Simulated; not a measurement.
# Li8Br4Cl4, r2SCAN: a self-consistent calculation at fixed positions

Program: an electronic-structure code (development build), plane waves with its own PAW datasets. The cell is a known structure type with other elements put in, at an estimated volume, with no exact symmetry. It was generated, and needn't be a real material.

## Input

Lengths are in Å, energies in eV and positions fractional. Keys for the starting density, mixing and convergence are left out.

```yaml
crystal:
  lattice:
    - [7.1831338, -0.09844426, -0.07333953]
    - [-0.11461684, 7.77788415, 0.07084511]
    - [-0.07868959, 0.06527832, 7.21738541]
  atoms:
    - { symbol: Li, position: [0.356656, 0.366513, 0.043166] }
    - { symbol: Li, position: [0.175824, 0.117346, 0.615084] }
    - { symbol: Li, position: [0.121038, 0.646289, 0.558319] }
    - { symbol: Li, position: [0.320227, 0.880501, 0.11021] }
    - { symbol: Li, position: [0.86454, 0.180164, 0.967934] }
    - { symbol: Li, position: [0.689452, 0.387569, 0.400709] }
    - { symbol: Li, position: [0.632706, 0.864031, 0.469893] }
    - { symbol: Li, position: [0.793045, 0.587038, 0.884342] }
    - { symbol: Br, position: [0.193925, 0.641709, 0.908653] }
    - { symbol: Br, position: [0.261771, 0.376886, 0.381815] }
    - { symbol: Br, position: [0.735007, 0.895939, 0.087728] }
    - { symbol: Br, position: [0.784799, 0.127449, 0.581409] }
    - { symbol: Cl, position: [0.203379, 0.116907, 0.933646] }
    - { symbol: Cl, position: [0.292164, 0.872797, 0.433855] }
    - { symbol: Cl, position: [0.706688, 0.376857, 0.064422] }
    - { symbol: Cl, position: [0.774763, 0.60947, 0.569108] }
kpoints:
  mp_grid: { grid: [3, 3, 3], shift: [0.5, 0.0, 0.5] }
magnetization:
  spin_polarized: false
scf:
  occupations: { method: fermi_dirac }
  lower_state_search: "off"
hamiltonian:
  pseudopotentials: { kind: paw }
  xc: r2scan
basis:
  ecutwfc: 500
```

## Result

- Free energy: -17175.7481 eV per cell, -1073.4843 eV per atom (its zero depends on the PAW datasets)
- Energy extrapolated to zero smearing: -17175.7481 eV per cell
- Valence electrons: 80
- k-points at the start of the run: 14
- Spin: not polarised

Electrons near each atom are the smooth valence density's integral over a sphere (radii in Å: Li 1.40, Br 1.40, Cl 1.28). The spheres may overlap, only waves up to 11 Å⁻¹ are summed, and the values aren't ionic charges.

| Atom | Electrons |
|---|---|
| Li 1 | 2.67 |
| Li 2 | 2.60 |
| Li 3 | 2.68 |
| Li 4 | 2.67 |
| Li 5 | 2.94 |
| Li 6 | 2.79 |
| Li 7 | 2.70 |
| Li 8 | 2.85 |
| Br 9 | 6.14 |
| Br 10 | 6.13 |
| Br 11 | 6.11 |
| Br 12 | 6.15 |
| Cl 13 | 6.28 |
| Cl 14 | 6.28 |
| Cl 15 | 6.33 |
| Cl 16 | 6.30 |

Long-wave Fourier components of the smooth valence density, as its integral over the cell times exp(-iG·r), in electrons:

| h k l | d, Å | Re | Im |
|---|---|---|---|
| 0 1 0 | 7.775 | -0.19 | -0.86 |
| 0 0 1 | 7.215 | 0.56 | -0.37 |
| 1 0 0 | 7.180 | 1.91 | 0.68 |
| 1 -1 0 | 5.350 | -1.87 | -3.08 |
| 0 1 1 | 5.336 | -0.96 | -4.53 |
| 0 1 -1 | 5.243 | 1.27 | -4.14 |
| 1 1 0 | 5.202 | 1.55 | -4.29 |
| 1 0 -1 | 5.143 | 1.79 | -8.65 |
| 1 0 1 | 5.037 | -0.21 | 7.28 |
| 1 -1 -1 | 4.356 | 0.46 | -1.04 |
| 1 -1 1 | 4.242 | 4.37 | -0.86 |
| 1 1 -1 | 4.226 | 1.17 | 1.51 |
| 1 1 1 | 4.213 | 4.57 | 0.99 |
| 0 2 0 | 3.887 | 0.85 | 0.74 |

This state isn't known to be the ground state.
